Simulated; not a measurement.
# Gd2Ru4Si2C2, PBE: a self-consistent calculation at fixed positions

Program: an electronic-structure code (development build), plane waves with its own PAW datasets. The cell matches entry 4001092 of the Crystallography Open Database, at 1.036 times its volume per atom.

## Input

Lengths are in Å, energies in eV and positions fractional. Keys for the starting density, mixing and convergence are left out.

```yaml
crystal:
  lattice:
    - [3.875013, 0.0, 0.0]
    - [1.937506, -5.599545, 0.0]
    - [0.0, 0.0, -7.241114]
  atoms:
    - { symbol: Gd, position: [0.04809, 0.90382, 0.75] }
    - { symbol: Gd, position: [0.95191, 0.09618, 0.25] }
    - { symbol: Ru, position: [0.66488, 0.67024, 0.44238] }
    - { symbol: Ru, position: [0.33512, 0.32976, 0.94238] }
    - { symbol: Ru, position: [0.33512, 0.32976, 0.55762] }
    - { symbol: Ru, position: [0.66488, 0.67024, 0.05762] }
    - { symbol: Si, position: [0.76927, 0.46146, 0.75] }
    - { symbol: Si, position: [0.23073, 0.53854, 0.25] }
    - { symbol: C, position: [0.5, 0.0, 0.0] }
    - { symbol: C, position: [0.5, 0.0, 0.5] }
kpoints:
  mp_grid: { grid: [5, 3, 3], shift: [0.5, 0.0, 0.5] }
magnetization:
  spin_polarized: false
scf:
  occupations: { method: fermi_dirac }
  lower_state_search: "off"
hamiltonian:
  pseudopotentials: { kind: paw }
  xc: pbe
basis:
  ecutwfc: 420
```

## Result

- Free energy: -43944.2868 eV per cell, -4394.4287 eV per atom (its zero depends on the PAW datasets)
- Energy extrapolated to zero smearing: -43943.3913 eV per cell
- Valence electrons: 116
- k-points at the start of the run: 16
- Spin: not polarised

Electrons near each atom are the smooth valence density's integral over a sphere (radii in Å: Gd 1.40, Ru 1.40, Si 1.40, C 1.06). The spheres may overlap, only waves up to 11 Å⁻¹ are summed, and the values aren't ionic charges.

| Atom | Electrons |
|---|---|
| Gd 1 | 15.84 |
| Gd 2 | 15.84 |
| Ru 3 | 15.49 |
| Ru 4 | 15.49 |
| Ru 5 | 15.49 |
| Ru 6 | 15.49 |
| Si 7 | 3.79 |
| Si 8 | 3.79 |
| C 9 | 3.95 |
| C 10 | 3.95 |

Long-wave Fourier components of the smooth valence density, as its integral over the cell times exp(-iG·r), in electrons:

| h k l | d, Å | Re | Im |
|---|---|---|---|
| 0 1 0 | 5.599 | -0.22 | 0.00 |
| 0 1 1 | 4.430 | 1.21 | 0.00 |
| 0 1 -1 | 4.430 | -1.21 | 0.00 |
| 1 0 0 | 3.662 | -4.85 | 0.00 |
| 1 1 0 | 3.662 | -4.85 | 0.00 |
| 0 0 2 | 3.621 | 11.5 | 0.00 |
| 1 0 1 | 3.268 | 16.6 | 0.00 |
| 1 0 -1 | 3.268 | -16.6 | 0.00 |
| 1 1 1 | 3.268 | -16.6 | 0.00 |
| 1 1 -1 | 3.268 | 16.6 | 0.00 |
| 0 1 2 | 3.040 | -24.7 | 0.00 |
| 0 1 -2 | 3.040 | -24.7 | 0.00 |
| 0 2 0 | 2.800 | -6.83 | 0.00 |
| 1 2 0 | 2.688 | 41.6 | 0.00 |

This state isn't known to be the ground state.
